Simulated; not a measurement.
# Sr2Cl4O8, r2SCAN: a self-consistent calculation at fixed positions

Program: an electronic-structure code (development build), plane waves with its own PAW datasets. The cell is strained, with displaced atoms. It was generated, and needn't be a real material.

## Input

Lengths are in Å, energies in eV and positions fractional. Keys for the starting density, mixing and convergence are left out.

```yaml
crystal:
  lattice:
    - [6.018298, -0.001061, 0.04779]
    - [3.01028, -6.305761, 0.062198]
    - [-0.04778, 0.035917, -6.014888]
  atoms:
    - { symbol: Sr, position: [0.253425, 0.497425, 0.753591] }
    - { symbol: Sr, position: [0.7551, 0.498558, 0.251535] }
    - { symbol: Cl, position: [0.58248, 0.848344, 0.751075] }
    - { symbol: Cl, position: [0.92905, 0.146641, 0.751808] }
    - { symbol: Cl, position: [0.425274, 0.148965, 0.250049] }
    - { symbol: Cl, position: [0.071353, 0.852766, 0.254754] }
    - { symbol: O, position: [0.493261, 0.708069, 0.898309] }
    - { symbol: O, position: [0.009508, 0.292385, 0.899583] }
    - { symbol: O, position: [0.700608, 0.293841, 0.601786] }
    - { symbol: O, position: [0.797001, 0.71373, 0.59528] }
    - { symbol: O, position: [0.509863, 0.289282, 0.107493] }
    - { symbol: O, position: [0.985943, 0.714472, 0.099895] }
    - { symbol: O, position: [0.304599, 0.708708, 0.396011] }
    - { symbol: O, position: [0.196351, 0.289982, 0.400819] }
kpoints:
  mp_grid: { grid: [4, 3, 3], shift: [0.0, 0.0, 0.0] }
magnetization:
  spin_polarized: false
scf:
  occupations: { method: tetrahedron }
  lower_state_search: "off"
hamiltonian:
  pseudopotentials: { kind: paw }
  xc: r2scan
basis:
  ecutwfc: 500
```

## Result

- Free energy: -15985.2229 eV per cell, -1141.8016 eV per atom (its zero depends on the PAW datasets)
- Valence electrons: 96
- k-points at the start of the run: 19
- Spin: not polarised

Electrons near each atom are the smooth valence density's integral over a sphere (radii in Å: Sr 1.40, Cl 1.28, O 0.95). The spheres may overlap, only waves up to 11 Å⁻¹ are summed, and the values aren't ionic charges.

| Atom | Electrons |
|---|---|
| Sr 1 | 7.99 |
| Sr 2 | 8.00 |
| Cl 3 | 7.38 |
| Cl 4 | 7.31 |
| Cl 5 | 7.34 |
| Cl 6 | 7.37 |
| O 7 | 5.77 |
| O 8 | 5.81 |
| O 9 | 5.77 |
| O 10 | 5.83 |
| O 11 | 5.81 |
| O 12 | 5.81 |
| O 13 | 5.79 |
| O 14 | 5.78 |

Long-wave Fourier components of the smooth valence density, as its integral over the cell times exp(-iG·r), in electrons:

| h k l | d, Å | Re | Im |
|---|---|---|---|
| 0 1 0 | 6.305 | -13.4 | -0.03 |
| 0 0 1 | 6.014 | -0.17 | -0.34 |
| 1 1 0 | 5.431 | -0.36 | -0.21 |
| 1 0 0 | 5.431 | 0.17 | 0.61 |
| 0 1 -1 | 4.378 | 0.02 | 0.10 |
| 0 1 1 | 4.326 | -0.05 | -0.16 |
| 1 1 -1 | 4.071 | -6.53 | 0.20 |
| 1 0 -1 | 4.049 | 6.45 | 0.00 |
| 1 0 1 | 4.012 | -6.29 | -0.22 |
| 1 1 1 | 3.992 | 6.41 | 0.34 |
| 1 2 0 | 3.446 | -0.32 | 0.37 |
| 1 -1 0 | 3.446 | 1.00 | 0.27 |
| 0 2 0 | 3.152 | -25.9 | 0.76 |
| 1 2 -1 | 3.015 | -26.5 | 0.31 |

This state isn't known to be the ground state.
